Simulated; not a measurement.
# Sm2P4Cu2, r2SCAN: a self-consistent calculation at fixed positions

Program: an electronic-structure code (development build), plane waves with its own PAW datasets. The cell matches entry 1536027 of the Crystallography Open Database, at 0.996 times its volume per atom.

## Input

Lengths are in Å, energies in eV and positions fractional. Keys for the starting density, mixing and convergence are left out.

```yaml
crystal:
  lattice:
    - [-1.91713314, 1.91713314, 9.7035202]
    - [1.91713314, -1.91713314, 9.7035202]
    - [1.91713314, 1.91713314, -9.7035202]
  atoms:
    - { symbol: Sm, position: [0.117, 0.117, 0.0] }
    - { symbol: Sm, position: [0.883, 0.883, 0.0] }
    - { symbol: P, position: [0.342, 0.342, 0.0] }
    - { symbol: P, position: [0.658, 0.658, 0.0] }
    - { symbol: Cu, position: [0.75, 0.25, 0.5] }
    - { symbol: Cu, position: [0.25, 0.75, 0.5] }
    - { symbol: P, position: [0.5, 0.0, 0.5] }
    - { symbol: P, position: [0.0, 0.5, 0.5] }
kpoints:
  mp_grid: { grid: [5, 5, 7], shift: [0.5, 0.5, 0.5] }
magnetization:
  spin_polarized: true
scf:
  occupations: { method: fermi_dirac }
hamiltonian:
  pseudopotentials: { kind: paw }
  xc: r2scan
basis:
  ecutwfc: 500
```

## Result

- Free energy: -32821.1682 eV per cell, -4102.6460 eV per atom (its zero depends on the PAW datasets)
- Energy extrapolated to zero smearing: -32821.0837 eV per cell
- Valence electrons: 90
- k-points at the start of the run: 88 (the crystal's symmetry wasn't imposed)
- Spin: collinear
- Total spin moment of the cell: about 0.0 μB

Electrons near each atom are the smooth valence density's integral over a sphere (radii in Å: Sm 1.40, P 1.39, Cu 1.40). The spheres may overlap, only waves up to 11 Å⁻¹ are summed, and the values aren't ionic charges. The spin moments are the program's own, from other spheres that don't overlap.

| Atom | Electrons | Spin moment, μB |
|---|---|---|
| Sm 1 | 13.81 | -5.25 |
| Sm 2 | 13.81 | 5.25 |
| P 3 | 4.64 | -0.06 |
| P 4 | 4.64 | 0.06 |
| Cu 5 | 18.52 | 0.00 |
| Cu 6 | 18.52 | 0.00 |
| P 7 | 4.37 | 0.00 |
| P 8 | 4.37 | 0.00 |

Long-wave Fourier components of the smooth valence density, as its integral over the cell times exp(-iG·r), in electrons:

| h k l | d, Å | Re | Im |
|---|---|---|---|
| 1 1 -1 | 9.704 | -28.5 | 0.00 |
| 2 2 -2 | 4.852 | 12.1 | 0.00 |
| 0 1 -1 | 3.762 | 12.6 | 0.00 |
| 0 1 0 | 3.762 | 12.6 | 0.00 |
| 1 0 0 | 3.762 | 12.6 | 0.00 |
| 1 0 -1 | 3.762 | 12.6 | 0.00 |
| 1 2 -2 | 3.298 | -6.87 | 0.00 |
| 1 2 -1 | 3.298 | -6.87 | 0.00 |
| 2 1 -1 | 3.298 | -6.87 | 0.00 |
| 2 1 -2 | 3.298 | -6.87 | 0.00 |
| 3 3 -3 | 3.235 | -27.8 | 0.00 |
| 2 3 -2 | 2.728 | -14.2 | 0.00 |
| 2 3 -3 | 2.728 | -14.2 | 0.00 |
| 3 2 -2 | 2.728 | -14.2 | 0.00 |

This state isn't known to be the ground state. An open f shell has many self-consistent states, and a run often ends in a higher one.
